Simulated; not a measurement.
# LiOsO4Si, PBEsol with spin-orbit coupling: a self-consistent calculation at fixed positions

Program: an electronic-structure code (development build), plane waves with its own PAW datasets. The cell is a known structure type with other elements put in, at an estimated volume. It was generated, and needn't be a real material.

## Input

Lengths are in Å, energies in eV and positions fractional. Keys for the starting density, mixing and convergence are left out.

```yaml
crystal:
  lattice:
    - [0.0, 4.563045, 0.0]
    - [4.563045, 0.0, 0.0]
    - [2.281523, 2.281523, -3.531484]
  atoms:
    - { symbol: Li, position: [0.5, 0.5, 0.0] }
    - { symbol: Os, position: [0.75, 0.25, 0.5], spin: 2, spin_axis: [0.29545, 0.67802, 0.67305] }
    - { symbol: O, position: [0.283, 0.3984, 0.743] }
    - { symbol: O, position: [0.6016, 0.026, 0.257] }
    - { symbol: O, position: [0.974, 0.8586, 0.743] }
    - { symbol: O, position: [0.1414, 0.717, 0.257] }
    - { symbol: Si, position: [0.0, 0.0, 0.0] }
kpoints:
  mp_grid: { grid: [5, 5, 5], shift: [0.0, 0.0, 0.0] }
magnetization:
  noncollinear: true
  spin_orbit: true
scf:
  occupations: { method: fermi_dirac }
hamiltonian:
  pseudopotentials: { kind: paw_fr }
  xc: pbesol
basis:
  ecutwfc: 420
```

## Result

- Free energy: -14344.9273 eV per cell, -2049.2753 eV per atom (its zero depends on the PAW datasets)
- Energy extrapolated to zero smearing: -14344.8650 eV per cell
- Valence electrons: 47
- k-points at the start of the run: 125
- Spin: spinor wavefunctions
- Total spin moment of the cell: about (0.0, 0.0, 1.6) μB

Electrons near each atom are the smooth valence density's integral over a sphere (radii in Å: Li 1.40, Os 1.40, O 0.95, Si 1.40). The spheres may overlap, only waves up to 11 Å⁻¹ are summed, and the values aren't ionic charges. The spin moments are the program's own, under a smooth weight round each atom that overlaps its neighbours', so an atom can show some of a neighbour's spin and they needn't add up to the total.

| Atom | Electrons | Spin moment (x, y, z), μB |
|---|---|---|
| Li 1 | 3.15 | 0.00, 0.00, 0.03 |
| Os 2 | 14.52 | 0.00, 0.01, 0.88 |
| O 3 | 5.67 | 0.00, 0.01, 0.12 |
| O 4 | 5.67 | 0.00, 0.00, 0.12 |
| O 5 | 5.67 | 0.00, 0.00, 0.12 |
| O 6 | 5.67 | 0.01, 0.00, 0.12 |
| Si 7 | 6.55 | 0.00, 0.00, 0.05 |

Long-wave Fourier components of the smooth valence density, as its integral over the cell times exp(-iG·r), in electrons:

| h k l | d, Å | Re | Im |
|---|---|---|---|
| 0 1 1 | 3.833 | 2.60 | 5.91 |
| 1 0 1 | 3.833 | 2.60 | -5.91 |
| 0 1 0 | 3.833 | 2.60 | -5.91 |
| 1 0 0 | 3.833 | 2.60 | 5.91 |
| 0 0 1 | 3.531 | -7.70 | 0.00 |
| 1 -1 0 | 3.227 | -7.89 | 0.00 |
| 1 1 1 | 3.227 | -7.89 | 0.00 |
| 1 1 2 | 2.382 | 8.93 | -12.1 |
| 1 -1 1 | 2.382 | 8.93 | 12.1 |
| 1 -1 -1 | 2.382 | 8.93 | -12.1 |
| 1 1 0 | 2.382 | 8.93 | 12.1 |
| 0 2 1 | 2.281 | -0.95 | 0.00 |
| 2 0 1 | 2.281 | -0.95 | 0.00 |
| 0 1 2 | 2.092 | -3.52 | -8.44 |

This state isn't known to be the ground state.
